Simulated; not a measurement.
# Cu6P4, r2SCAN: a self-consistent calculation at fixed positions

Program: an electronic-structure code (development build), plane waves with its own PAW datasets. The cell is a known structure type with other elements put in, at an estimated volume. It was generated, and needn't be a real material.

## Input

Lengths are in Å, energies in eV and positions fractional. Keys for the starting density, mixing and convergence are left out.

```yaml
crystal:
  lattice:
    - [5.422246, 0.0, 0.0]
    - [0.0, 5.422246, 0.0]
    - [0.0, 0.0, 5.422246]
  atoms:
    - { symbol: Cu, position: [0.0, 0.5, 0.5] }
    - { symbol: Cu, position: [0.0, 0.5, 0.0] }
    - { symbol: Cu, position: [0.5, 0.0, 0.5] }
    - { symbol: Cu, position: [0.0, 0.0, 0.5] }
    - { symbol: Cu, position: [0.5, 0.0, 0.0] }
    - { symbol: Cu, position: [0.5, 0.5, 0.0] }
    - { symbol: P, position: [0.25, 0.25, 0.25] }
    - { symbol: P, position: [0.25, 0.75, 0.75] }
    - { symbol: P, position: [0.75, 0.75, 0.25] }
    - { symbol: P, position: [0.75, 0.25, 0.75] }
kpoints:
  mp_grid: { grid: [4, 4, 4], shift: [0.0, 0.0, 0.0] }
magnetization:
  spin_polarized: false
scf:
  occupations: { method: fermi_dirac }
  lower_state_search: "off"
hamiltonian:
  pseudopotentials: { kind: paw }
  xc: r2scan
basis:
  ecutwfc: 500
```

## Result

- Free energy: -42823.5393 eV per cell, -4282.3539 eV per atom (its zero depends on the PAW datasets)
- Energy extrapolated to zero smearing: -42823.4793 eV per cell
- Valence electrons: 134
- k-points at the start of the run: 10
- Spin: not polarised

Electrons near each atom are the smooth valence density's integral over a sphere (radii in Å: Cu 1.40, P 1.39). The spheres may overlap, only waves up to 11 Å⁻¹ are summed, and the values aren't ionic charges.

| Atom | Electrons |
|---|---|
| Cu 1 | 18.86 |
| Cu 2 | 18.86 |
| Cu 3 | 18.86 |
| Cu 4 | 18.86 |
| Cu 5 | 18.86 |
| Cu 6 | 18.86 |
| P 7 | 4.67 |
| P 8 | 4.67 |
| P 9 | 4.67 |
| P 10 | 4.67 |

Long-wave Fourier components of the smooth valence density, as its integral over the cell times exp(-iG·r), in electrons:

| h k l | d, Å | Re | Im |
|---|---|---|---|
| 0 1 1 | 3.834 | -31.8 | 0.00 |
| 0 1 -1 | 3.834 | -31.8 | 0.00 |
| 1 0 1 | 3.834 | -31.8 | 0.00 |
| 1 0 -1 | 3.834 | -31.8 | 0.00 |
| 1 1 0 | 3.834 | -31.8 | 0.00 |
| 1 -1 0 | 3.834 | -31.8 | 0.00 |
| 1 1 1 | 3.131 | 0.00 | 7.57 |
| 1 1 -1 | 3.131 | 0.00 | -7.57 |
| 1 -1 1 | 3.131 | 0.00 | -7.57 |
| 1 -1 -1 | 3.131 | 0.00 | 7.57 |
| 0 0 2 | 2.711 | 77.7 | 0.00 |
| 0 2 0 | 2.711 | 77.7 | 0.00 |
| 2 0 0 | 2.711 | 77.7 | 0.00 |
| 1 1 2 | 2.214 | -24.4 | 0.00 |

This state isn't known to be the ground state.
